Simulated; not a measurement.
# RuF3, PBE +U with spin-orbit coupling: a self-consistent calculation at fixed positions

Program: an electronic-structure code (development build), plane waves with its own PAW datasets. The cell is a known structure type with other elements put in, at an estimated volume, with no exact symmetry. It was generated, and needn't be a real material.

## Input

Lengths are in Å, energies in eV and positions fractional. Keys for the starting density, mixing and convergence are left out.

```yaml
crystal:
  lattice:
    - [3.93662225, 0.0, 0.0]
    - [0.0, 3.93662225, 0.0]
    - [0.0, 0.0, 3.93662225]
  atoms:
    - { symbol: Ru, position: [0.003243104, 0.009265927, 0.004600678] }
    - { symbol: F, position: [0.467489395, 0.995116934, 0.005311624] }
    - { symbol: F, position: [0.99183683, 0.490854751, 0.997012873] }
    - { symbol: F, position: [0.007023308, 0.983980259, 0.539768092] }
kpoints:
  mp_grid: { grid: [5, 5, 5], shift: [0.5, 0.5, 0.5] }
magnetization:
  noncollinear: true
  spin_orbit: true
scf:
  occupations: { method: fermi_dirac, width: 0.0387 }
hamiltonian:
  pseudopotentials: { kind: paw_fr }
  xc: pbe
  hubbard:
    projectors: all-electron-ortho-atomic
    sites: [{ species: Ru, l: d, u: 2.22, j: 0.85 }]
basis:
  ecutwfc: 420
```

## Result

- Free energy: -8301.4299 eV per cell, -2075.3575 eV per atom (its zero depends on the PAW datasets)
- Energy extrapolated to zero smearing: -8301.4245 eV per cell
- Valence electrons: 37
- k-points at the start of the run: 63
- Spin: spinor wavefunctions, with every site's spin moment under 0.01 μB

Electrons near each atom are the smooth valence density's integral over a sphere (radii in Å: Ru 1.40, F 0.96). The spheres may overlap, only waves up to 11 Å⁻¹ are summed, and the values aren't ionic charges.

| Atom | Electrons |
|---|---|
| Ru 1 | 15.76 |
| F 2 | 6.79 |
| F 3 | 6.77 |
| F 4 | 6.78 |

Eigenvalues of the Hubbard occupation matrices (spin and orbital together):

- Ru 1 4d: 0.27 0.27 0.27 0.27 0.73 0.73 0.94 0.94 0.94 0.94

Long-wave Fourier components of the smooth valence density, as its integral over the cell times exp(-iG·r), in electrons:

| h k l | d, Å | Re | Im |
|---|---|---|---|
| 0 0 1 | 3.937 | 17.7 | 1.08 |
| 0 1 0 | 3.937 | 17.4 | -0.21 |
| 1 0 0 | 3.937 | 17.6 | -1.42 |
| 0 1 1 | 2.784 | 3.67 | -0.41 |
| 0 1 -1 | 2.784 | 3.93 | -1.94 |
| 1 0 1 | 2.784 | 3.92 | 0.55 |
| 1 0 -1 | 2.784 | 3.89 | -2.07 |
| 1 1 0 | 2.784 | 3.77 | -2.21 |
| 1 -1 0 | 2.784 | 3.65 | -1.29 |
| 1 1 1 | 2.273 | -6.21 | -1.39 |
| 1 1 -1 | 2.273 | -6.01 | -3.36 |
| 1 -1 1 | 2.273 | -5.99 | 1.12 |
| 1 -1 -1 | 2.273 | -6.27 | -0.83 |
| 0 0 2 | 1.968 | 16.9 | -2.35 |

A later search on this cell and these settings reached a state 50 meV per atom lower, so the state above isn't the ground state.
